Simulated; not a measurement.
# Br6Cr2Cs2, PBE: a self-consistent calculation at fixed positions

Program: an electronic-structure code (development build), plane waves with its own PAW datasets. The cell is strained, with displaced atoms. It was generated, and needn't be a real material.

## Input

Lengths are in Å, energies in eV and positions fractional. Keys for the starting density, mixing and convergence are left out.

```yaml
crystal:
  lattice:
    - [3.798494, 6.572181, 0.005875]
    - [-3.837045, 6.594438, 0.105573]
    - [-0.085481, 0.055169, 6.498195]
  atoms:
    - { symbol: Br, position: [0.148784, 0.683713, 0.267199] }
    - { symbol: Br, position: [0.328331, 0.836996, 0.766052] }
    - { symbol: Br, position: [0.154807, 0.16723, 0.258375] }
    - { symbol: Br, position: [0.825975, 0.322659, 0.763559] }
    - { symbol: Br, position: [0.674516, 0.164716, 0.27664] }
    - { symbol: Br, position: [0.824181, 0.856671, 0.759677] }
    - { symbol: Cr, position: [0.011783, 0.995312, 0.024321] }
    - { symbol: Cr, position: [0.008677, 0.984355, 0.492002] }
    - { symbol: Cs, position: [0.323258, 0.342106, 0.762319] }
    - { symbol: Cs, position: [0.666811, 0.646185, 0.253503] }
kpoints:
  mp_grid: { grid: [3, 3, 3], shift: [0.5, 0.0, 0.0] }
magnetization:
  spin_polarized: false
scf:
  occupations: { method: fermi_dirac }
  lower_state_search: "off"
hamiltonian:
  pseudopotentials: { kind: paw }
  xc: pbe
basis:
  ecutwfc: 420
```

## Result

- Free energy: -34804.0356 eV per cell, -3480.4036 eV per atom (its zero depends on the PAW datasets)
- Energy extrapolated to zero smearing: -34803.7822 eV per cell
- Valence electrons: 88
- k-points at the start of the run: 14
- Spin: not polarised

Electrons near each atom are the smooth valence density's integral over a sphere (radii in Å: Br 1.40, Cr 1.40, Cs 1.40). The spheres may overlap, only waves up to 11 Å⁻¹ are summed, and the values aren't ionic charges.

| Atom | Electrons |
|---|---|
| Br 1 | 6.13 |
| Br 2 | 6.07 |
| Br 3 | 6.10 |
| Br 4 | 6.06 |
| Br 5 | 6.08 |
| Br 6 | 6.07 |
| Cr 7 | 12.96 |
| Cr 8 | 13.00 |
| Cs 9 | 6.68 |
| Cs 10 | 6.68 |

Long-wave Fourier components of the smooth valence density, as its integral over the cell times exp(-iG·r), in electrons:

| h k l | d, Å | Re | Im |
|---|---|---|---|
| 0 1 0 | 6.620 | 25.0 | 0.88 |
| 1 0 0 | 6.588 | 25.4 | -0.82 |
| 1 1 0 | 6.582 | 26.6 | -0.12 |
| 0 0 1 | 6.496 | -0.22 | -2.45 |
| 0 1 1 | 4.710 | 1.14 | -2.09 |
| 1 1 1 | 4.663 | -2.66 | -4.51 |
| 1 0 -1 | 4.659 | -1.62 | 2.74 |
| 1 0 1 | 4.593 | 1.09 | -3.88 |
| 1 1 -1 | 4.585 | 1.63 | 0.58 |
| 0 1 -1 | 4.566 | -1.69 | 1.05 |
| 1 -1 0 | 3.817 | 21.5 | -2.47 |
| 1 2 0 | 3.814 | 21.7 | 2.49 |
| 2 1 0 | 3.796 | 21.6 | 0.30 |
| 1 2 1 | 3.329 | 1.06 | -3.42 |

This state isn't known to be the ground state.
